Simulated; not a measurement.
# PrIr3, r2SCAN +U: a self-consistent calculation at fixed positions

Program: an electronic-structure code (development build), plane waves with its own PAW datasets. The cell is a known structure type with other elements put in, at an estimated volume. It was generated, and needn't be a real material.

## Input

Lengths are in Å, energies in eV and positions fractional. Keys for the starting density, mixing and convergence are left out.

```yaml
crystal:
  lattice:
    - [4.092743, 0.0, 0.0]
    - [0.0, 4.092743, 0.0]
    - [0.0, 0.0, 4.092743]
  atoms:
    - { symbol: Pr, position: [0.0, 0.0, 0.0] }
    - { symbol: Ir, position: [0.0, 0.5, 0.5] }
    - { symbol: Ir, position: [0.5, 0.0, 0.5] }
    - { symbol: Ir, position: [0.5, 0.5, 0.0] }
kpoints:
  mp_grid: { grid: [5, 5, 5], shift: [0.5, 0.5, 0.5] }
magnetization:
  spin_polarized: false
scf:
  occupations: { method: fermi_dirac }
hamiltonian:
  pseudopotentials: { kind: paw }
  xc: r2scan
  hubbard:
    projectors: all-electron-ortho-atomic
    sites:
      - { species: Ir, l: d, u_eff: 2.58 }
      - { species: Pr, l: f, u_eff: 4.41 }
basis:
  ecutwfc: 500
```

## Result

- Free energy: -42787.5915 eV per cell, -10696.8979 eV per atom (its zero depends on the PAW datasets)
- Energy extrapolated to zero smearing: -42787.5466 eV per cell
- Valence electrons: 64
- k-points at the start of the run: 63 (the crystal's symmetry wasn't imposed)
- Spin: not polarised

Electrons near each atom are the smooth valence density's integral over a sphere (radii in Å: Pr 1.40, Ir 1.40). The spheres may overlap, only waves up to 11 Å⁻¹ are summed, and the values aren't ionic charges.

| Atom | Electrons |
|---|---|
| Pr 1 | 10.72 |
| Ir 2 | 16.05 |
| Ir 3 | 16.05 |
| Ir 4 | 16.06 |

Eigenvalues of the Hubbard occupation matrices (for one spin):

- Pr 1 4f: 0.01 0.01 0.02 0.02 0.02 0.03 0.93
- Ir 2 5d: 0.70 0.70 0.80 0.91 0.92
- Ir 3 5d: 0.70 0.70 0.80 0.91 0.92
- Ir 4 5d: 0.70 0.71 0.80 0.90 0.92

Long-wave Fourier components of the smooth valence density, as the integral over the cell of the density times exp(-iG·r), in electrons:

| h k l | d, Å | Re | Im |
|---|---|---|---|
| 0 0 1 | 4.093 | -4.65 | 0.00 |
| 0 1 0 | 4.093 | -4.65 | 0.00 |
| 1 0 0 | 4.093 | -4.65 | 0.00 |
| 0 1 1 | 2.894 | -4.39 | 0.00 |
| 0 1 -1 | 2.894 | -4.39 | 0.00 |
| 1 0 1 | 2.894 | -4.39 | 0.00 |
| 1 0 -1 | 2.894 | -4.39 | 0.00 |
| 1 1 0 | 2.894 | -4.41 | 0.00 |
| 1 -1 0 | 2.894 | -4.39 | 0.00 |
| 1 1 1 | 2.363 | 26.1 | 0.00 |
| 1 1 -1 | 2.363 | 26.1 | 0.00 |
| 1 -1 1 | 2.363 | 26.1 | 0.00 |
| 1 -1 -1 | 2.363 | 26.1 | 0.00 |
| 0 0 2 | 2.046 | 20.4 | 0.00 |

This state isn't known to be the ground state. Spin polarisation was switched off, and a magnetic state may lie much lower.
